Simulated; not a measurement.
# Ba2Co2S4, PBE0: a self-consistent calculation at fixed positions

Program: an electronic-structure code (development build), plane waves with its own PAW datasets. The cell is strained, with displaced atoms. It was generated, and needn't be a real material.

## Input

Lengths are in Å, energies in eV and positions fractional. Keys for the starting density, mixing and convergence are left out.

```yaml
crystal:
  lattice:
    - [4.552484, 0.032142, -0.015322]
    - [0.062856, 8.920428, -0.0132]
    - [0.019174, -0.006512, 4.58055]
  atoms:
    - { symbol: Ba, position: [0.723772, 0.203841, 0.25216] }
    - { symbol: Ba, position: [0.19189, 0.823907, 0.756125] }
    - { symbol: Co, position: [0.740791, 0.592919, 0.269359] }
    - { symbol: Co, position: [0.217751, 0.422085, 0.765838] }
    - { symbol: S, position: [0.798686, 0.870944, 0.203612] }
    - { symbol: S, position: [0.227108, 0.165182, 0.719542] }
    - { symbol: S, position: [0.29216, 0.507815, 0.214488] }
    - { symbol: S, position: [0.789108, 0.466325, 0.743443] }
kpoints:
  mp_grid: { grid: [3, 1, 3], shift: [0, 0, 0] }
magnetization:
  spin_polarized: false
scf:
  occupations: { method: fermi_dirac }
hamiltonian:
  pseudopotentials: { kind: paw }
  xc: pbe0
basis:
  ecutwfc: 420
```

## Result

The hybrid ran on the mesh above. Its free energy and density were then corrected to a 4×2×4 mesh, by adding the change that a PBE run showed between the two meshes.

- Free energy: -25773.6176 eV per cell, -3221.7022 eV per atom (its zero depends on the PAW datasets)
- Valence electrons: 78
- k-points at the start of the run: 5
- Spin: not polarised

Electrons near each atom are the smooth valence density's integral over a sphere (radii in Å: Ba 1.40, Co 1.39, S 1.32). The spheres may overlap, only waves up to 11 Å⁻¹ are summed, and the values aren't ionic charges.

| Atom | Electrons |
|---|---|
| Ba 1 | 7.37 |
| Ba 2 | 7.37 |
| Co 3 | 16.46 |
| Co 4 | 16.99 |
| S 5 | 5.39 |
| S 6 | 5.36 |
| S 7 | 5.47 |
| S 8 | 5.59 |

Long-wave Fourier components of the smooth valence density, as its integral over the cell times exp(-iG·r), in electrons:

| h k l | d, Å | Re | Im |
|---|---|---|---|
| 0 1 0 | 8.920 | -25.9 | -0.86 |
| 0 0 1 | 4.581 | 1.05 | 0.07 |
| 1 0 0 | 4.552 | 5.14 | 0.57 |
| 0 2 0 | 4.460 | 11.2 | 2.02 |
| 0 1 -1 | 4.080 | -11.8 | 0.66 |
| 1 1 0 | 4.078 | -10.2 | 1.23 |
| 0 1 1 | 4.070 | 11.8 | -0.26 |
| 1 -1 0 | 4.032 | 10.1 | -0.47 |
| 1 0 1 | 3.230 | 33.5 | 4.05 |
| 1 0 -1 | 3.228 | -32.6 | -8.93 |
| 1 2 0 | 3.208 | 21.0 | 3.37 |
| 0 2 -1 | 3.200 | 24.5 | 2.40 |
| 0 2 1 | 3.191 | -22.8 | 5.49 |
| 1 -2 0 | 3.163 | -19.8 | -7.07 |

This state isn't known to be the ground state.
